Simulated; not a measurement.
# Si2F7, PBE: a self-consistent calculation at fixed positions

Program: an electronic-structure code (development build), plane waves with its own PAW datasets. The cell is a crystal's, with a point defect. It was generated, and needn't be a real material.

## Input

Lengths are in Å, energies in eV and positions fractional. Keys for the starting density, mixing and convergence are left out.

```yaml
crystal:
  lattice:
    - [-5.450092, -0.014537, 5.454974]
    - [2.72953, -2.730241, 2.739239]
    - [2.741894, 2.740434, 2.737067]
  atoms:
    - { symbol: Si, position: [0.997526, 0.008733, 0.994263] }
    - { symbol: Si, position: [0.502491, 0.510905, 0.468099] }
    - { symbol: F, position: [0.000678, 0.000113, 0.347784] }
    - { symbol: F, position: [0.32691, 0.67403, 0.319101] }
    - { symbol: F, position: [0.833283, 0.170526, 0.818346] }
    - { symbol: F, position: [0.183402, 0.166116, 0.846] }
    - { symbol: F, position: [0.682403, 0.676865, 0.316739] }
    - { symbol: F, position: [0.004188, 0.656646, 0.020279] }
    - { symbol: F, position: [0.501949, 0.177216, 0.494387] }
kpoints:
  mp_grid: { grid: [3, 4, 4], shift: [0.0, 0.5, 0.5] }
magnetization:
  spin_polarized: false
scf:
  occupations: { method: fermi_dirac }
  lower_state_search: "off"
hamiltonian:
  pseudopotentials: { kind: paw }
  xc: pbe
basis:
  ecutwfc: 420
```

## Result

- Free energy: -6935.5190 eV per cell, -770.6132 eV per atom (its zero depends on the PAW datasets)
- Energy extrapolated to zero smearing: -6935.4709 eV per cell
- Valence electrons: 57
- k-points at the start of the run: 24
- Spin: not polarised

Electrons near each atom are the smooth valence density's integral over a sphere (radii in Å: Si 1.40, F 0.96). The spheres may overlap, only waves up to 11 Å⁻¹ are summed, and the values aren't ionic charges.

| Atom | Electrons |
|---|---|
| Si 1 | 7.19 |
| Si 2 | 6.68 |
| F 3 | 6.75 |
| F 4 | 6.77 |
| F 5 | 6.79 |
| F 6 | 6.74 |
| F 7 | 6.75 |
| F 8 | 6.76 |
| F 9 | 6.80 |

Long-wave Fourier components of the smooth valence density, as its integral over the cell times exp(-iG·r), in electrons:

| h k l | d, Å | Re | Im |
|---|---|---|---|
| 1 0 0 | 7.711 | 6.94 | -0.21 |
| 0 0 1 | 4.473 | -2.77 | -6.95 |
| 0 1 0 | 4.462 | 5.99 | -0.07 |
| 1 0 -1 | 3.874 | 16.4 | -5.51 |
| 0 1 1 | 3.871 | 18.1 | 6.34 |
| 1 1 0 | 3.868 | 7.90 | 0.59 |
| 1 0 1 | 3.865 | 16.3 | 3.14 |
| 1 -1 0 | 3.856 | 8.24 | -0.95 |
| 2 0 0 | 3.856 | 6.56 | 0.63 |
| 1 1 1 | 3.461 | -3.78 | -4.99 |
| 1 -1 -1 | 3.458 | -2.39 | 4.89 |
| 2 0 -1 | 2.924 | -2.94 | 4.13 |
| 2 1 0 | 2.922 | 5.01 | -0.65 |
| 2 0 1 | 2.917 | -4.32 | -5.37 |

This state isn't known to be the ground state.
